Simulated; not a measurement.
# Zr2Al4P5S, PBE: a self-consistent calculation at fixed positions

Program: an electronic-structure code (development build), plane waves with its own PAW datasets. The cell is a crystal's, with a point defect. It was generated, and needn't be a real material.

## Input

Lengths are in Å, energies in eV and positions fractional. Keys for the starting density, mixing and convergence are left out.

```yaml
crystal:
  lattice:
    - [3.765514, -0.021172, -0.01714]
    - [-1.901092, 3.285553, 0.021183]
    - [-1.959299, 1.16209, 15.624963]
  atoms:
    - { symbol: Zr, position: [0.571767, 0.382437, 0.886602] }
    - { symbol: Al, position: [0.151943, 0.820846, 0.526761] }
    - { symbol: Al, position: [0.350642, 0.674163, 0.045609] }
    - { symbol: P, position: [0.070154, 0.033129, 0.010414] }
    - { symbol: P, position: [0.250895, 0.739312, 0.800631] }
    - { symbol: Al, position: [0.090895, 0.977608, 0.211501] }
    - { symbol: Zr, position: [0.960849, 0.127472, 0.699701] }
    - { symbol: P, position: [0.512221, 0.414728, 0.593849] }
    - { symbol: P, position: [0.35208, 0.595719, 0.190816] }
    - { symbol: Al, position: [0.454402, 0.572675, 0.362826] }
    - { symbol: P, position: [0.151807, 0.893361, 0.376921] }
    - { symbol: S, position: [0.764355, 0.160442, 0.454494] }
kpoints:
  mp_grid: { grid: [6, 6, 2], shift: [0.5, 0.5, 0.0] }
magnetization:
  spin_polarized: false
scf:
  occupations: { method: fermi_dirac }
  lower_state_search: "off"
hamiltonian:
  pseudopotentials: { kind: paw }
  xc: pbe
basis:
  ecutwfc: 420
```

## Result

- Free energy: -15199.6570 eV per cell, -1266.6381 eV per atom (its zero depends on the PAW datasets)
- Energy extrapolated to zero smearing: -15199.5697 eV per cell
- Valence electrons: 67
- k-points at the start of the run: 36
- Spin: not polarised

Electrons near each atom are the smooth valence density's integral over a sphere (radii in Å: Zr 1.40, Al 1.40, P 1.39, S 1.32). The spheres may overlap, only waves up to 11 Å⁻¹ are summed, and the values aren't ionic charges.

| Atom | Electrons |
|---|---|
| Zr 1 | 10.17 |
| Al 2 | 2.66 |
| Al 3 | 2.79 |
| P 4 | 5.02 |
| P 5 | 4.95 |
| Al 6 | 2.70 |
| Zr 7 | 10.06 |
| P 8 | 4.90 |
| P 9 | 5.15 |
| Al 10 | 2.95 |
| P 11 | 5.46 |
| S 12 | 5.77 |

Long-wave Fourier components of the smooth valence density, as its integral over the cell times exp(-iG·r), in electrons:

| h k l | d, Å | Re | Im |
|---|---|---|---|
| 0 0 1 | 15.611 | -1.04 | 10.9 |
| 0 0 2 | 7.806 | -1.43 | 5.74 |
| 0 0 3 | 5.204 | 0.01 | -1.54 |
| 0 0 4 | 3.903 | -3.72 | 9.11 |
| 1 -1 -1 | 3.275 | 2.62 | -7.59 |
| 0 1 0 | 3.265 | 1.33 | -6.75 |
| 0 1 1 | 3.247 | 2.78 | 0.83 |
| 1 -1 0 | 3.243 | 5.40 | -0.18 |
| 1 0 0 | 3.240 | 0.29 | -0.88 |
| 1 0 -1 | 3.220 | -0.49 | -3.44 |
| 1 -1 -2 | 3.168 | -10.7 | -2.69 |
| 0 1 -1 | 3.147 | -12.0 | 1.09 |
| 1 0 1 | 3.127 | -8.09 | -1.08 |
| 0 0 5 | 3.122 | -2.49 | -3.52 |

This state isn't known to be the ground state.
